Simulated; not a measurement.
# Mg4Ge2O8, r2SCAN: a self-consistent calculation at fixed positions

Program: an electronic-structure code (development build), plane waves with its own PAW datasets. The cell is strained, with displaced atoms. It was generated, and needn't be a real material.

## Input

Lengths are in Å, energies in eV and positions fractional. Keys for the starting density, mixing and convergence are left out.

```yaml
crystal:
  lattice:
    - [0.000924, 4.189633, 4.182153]
    - [4.16849, 0.036057, 4.147019]
    - [4.192702, 4.178712, 0.011845]
  atoms:
    - { symbol: Mg, position: [0.002301, 0.016999, 0.98957] }
    - { symbol: Mg, position: [0.48741, 0.988427, 0.023008] }
    - { symbol: Mg, position: [0.988433, 0.016694, 0.496467] }
    - { symbol: Mg, position: [0.984561, 0.502559, 0.010063] }
    - { symbol: Ge, position: [0.631512, 0.612364, 0.617708] }
    - { symbol: Ge, position: [0.360559, 0.383807, 0.365727] }
    - { symbol: O, position: [0.727969, 0.76663, 0.26083] }
    - { symbol: O, position: [0.240173, 0.749629, 0.255839] }
    - { symbol: O, position: [0.755903, 0.7402, 0.744542] }
    - { symbol: O, position: [0.743449, 0.245012, 0.245451] }
    - { symbol: O, position: [0.742741, 0.25242, 0.762652] }
    - { symbol: O, position: [0.252064, 0.244899, 0.759113] }
    - { symbol: O, position: [0.26739, 0.738317, 0.762322] }
    - { symbol: O, position: [0.245648, 0.245159, 0.249705] }
kpoints:
  mp_grid: { grid: [4, 4, 4], shift: [0.5, 0.0, 0.0] }
magnetization:
  spin_polarized: false
scf:
  occupations: { method: fermi_dirac, width: 0.1237 }
  lower_state_search: "off"
hamiltonian:
  pseudopotentials: { kind: paw }
  xc: r2scan
basis:
  ecutwfc: 500
```

## Result

- Free energy: -20874.4125 eV per cell, -1491.0295 eV per atom (its zero depends on the PAW datasets)
- Energy extrapolated to zero smearing: -20874.4125 eV per cell
- Valence electrons: 116
- k-points at the start of the run: 32
- Spin: not polarised

Electrons near each atom are the smooth valence density's integral over a sphere (radii in Å: Mg 1.40, Ge 1.40, O 0.95). The spheres may overlap, only waves up to 11 Å⁻¹ are summed, and the values aren't ionic charges.

| Atom | Electrons |
|---|---|
| Mg 1 | 9.77 |
| Mg 2 | 9.75 |
| Mg 3 | 9.58 |
| Mg 4 | 9.58 |
| Ge 5 | 14.89 |
| Ge 6 | 14.24 |
| O 7 | 5.86 |
| O 8 | 5.85 |
| O 9 | 5.79 |
| O 10 | 5.80 |
| O 11 | 5.87 |
| O 12 | 5.78 |
| O 13 | 5.81 |
| O 14 | 5.84 |

Long-wave Fourier components of the smooth valence density, as the integral over the cell of the density times exp(-iG·r), in electrons:

| h k l | d, Å | Re | Im |
|---|---|---|---|
| 1 1 1 | 4.832 | 1.16 | 0.79 |
| 1 0 0 | 4.830 | 0.26 | 0.24 |
| 0 0 1 | 4.813 | 1.03 | -2.11 |
| 0 1 0 | 4.776 | -0.47 | -1.23 |
| 0 1 1 | 4.180 | 1.24 | -2.28 |
| 1 0 1 | 4.166 | -1.60 | -0.41 |
| 1 1 0 | 4.158 | 0.06 | -3.14 |
| 2 1 1 | 2.960 | -18.5 | -3.78 |
| 1 1 2 | 2.960 | -18.2 | -0.49 |
| 1 0 -1 | 2.956 | 18.6 | -2.13 |
| 1 -1 0 | 2.942 | 18.2 | 1.97 |
| 1 2 1 | 2.940 | -18.3 | -1.74 |
| 0 1 -1 | 2.927 | 18.2 | 0.35 |
| 0 1 2 | 2.524 | 24.0 | 0.69 |

This state isn't known to be the ground state.
